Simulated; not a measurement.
# Rh3BYb, a composed functional: a self-consistent calculation at fixed positions

Program: an electronic-structure code (development build), plane waves with its own PAW datasets. The cell is a known structure type with other elements put in, at an estimated volume. It was generated, and needn't be a real material.

## Input

Lengths are in Å, energies in eV and positions fractional. Keys for the starting density, mixing and convergence are left out.

```yaml
crystal:
  lattice:
    - [4.085037, 0.0, 0.0]
    - [0.0, 4.085037, 0.0]
    - [0.0, 0.0, 4.085037]
  atoms:
    - { symbol: Rh, position: [0.0, 0.5, 0.5], spin: -1.0 }
    - { symbol: Rh, position: [0.5, 0.0, 0.5], spin: 1.0 }
    - { symbol: Rh, position: [0.5, 0.5, 0.0], spin: 1.0 }
    - { symbol: B, position: [0.5, 0.5, 0.5], spin: 0.0 }
    - { symbol: Yb, position: [0.0, 0.0, 0.0], spin: -1.0 }
kpoints:
  mp_grid: { grid: [5, 5, 5], shift: [0, 0, 0] }
magnetization:
  spin_polarized: true
scf:
  occupations: { method: fermi_dirac }
hamiltonian:
  pseudopotentials: { kind: paw }
  xc: { exchange: pbe, correlation: pbe, exx: { coeff: 0.438 } }
basis:
  ecutwfc: 420
```

## Result

- Free energy: -33166.9924 eV per cell, -6633.3985 eV per atom (its zero depends on the PAW datasets)
- Energy extrapolated to zero smearing: -33166.9904 eV per cell
- Valence electrons: 78
- k-points at the start of the run: 18
- Spin: collinear
- Total spin moment of the cell: about -0.1 μB

Electrons near each atom are the smooth valence density's integral over a sphere (radii in Å: Rh 1.40, B 1.15, Yb 1.40). The spheres may overlap, only waves up to 11 Å⁻¹ are summed, and the values aren't ionic charges. The spin moments are the program's own, from other spheres that don't overlap.

| Atom | Electrons | Spin moment, μB |
|---|---|---|
| Rh 1 | 16.69 | 0.47 |
| Rh 2 | 16.70 | 0.44 |
| Rh 3 | 16.70 | 0.44 |
| B 4 | 3.65 | -0.10 |
| Yb 5 | 21.97 | -1.09 |

Long-wave Fourier components of the smooth valence density, as its integral over the cell times exp(-iG·r), in electrons:

| h k l | d, Å | Re | Im |
|---|---|---|---|
| 0 0 1 | 4.085 | 3.89 | 0.00 |
| 0 1 0 | 4.085 | 3.89 | 0.00 |
| 1 0 0 | 4.085 | 3.88 | 0.00 |
| 0 1 1 | 2.889 | 6.64 | 0.00 |
| 0 1 -1 | 2.889 | 6.64 | 0.00 |
| 1 0 1 | 2.889 | 6.65 | 0.00 |
| 1 0 -1 | 2.889 | 6.65 | 0.00 |
| 1 1 0 | 2.889 | 6.65 | 0.00 |
| 1 -1 0 | 2.889 | 6.65 | 0.00 |
| 1 1 1 | 2.358 | 37.9 | 0.00 |
| 1 1 -1 | 2.358 | 37.9 | 0.00 |
| 1 -1 1 | 2.358 | 37.9 | 0.00 |
| 1 -1 -1 | 2.358 | 37.9 | 0.00 |
| 0 0 2 | 2.042 | 33.1 | 0.00 |

This state isn't known to be the ground state.
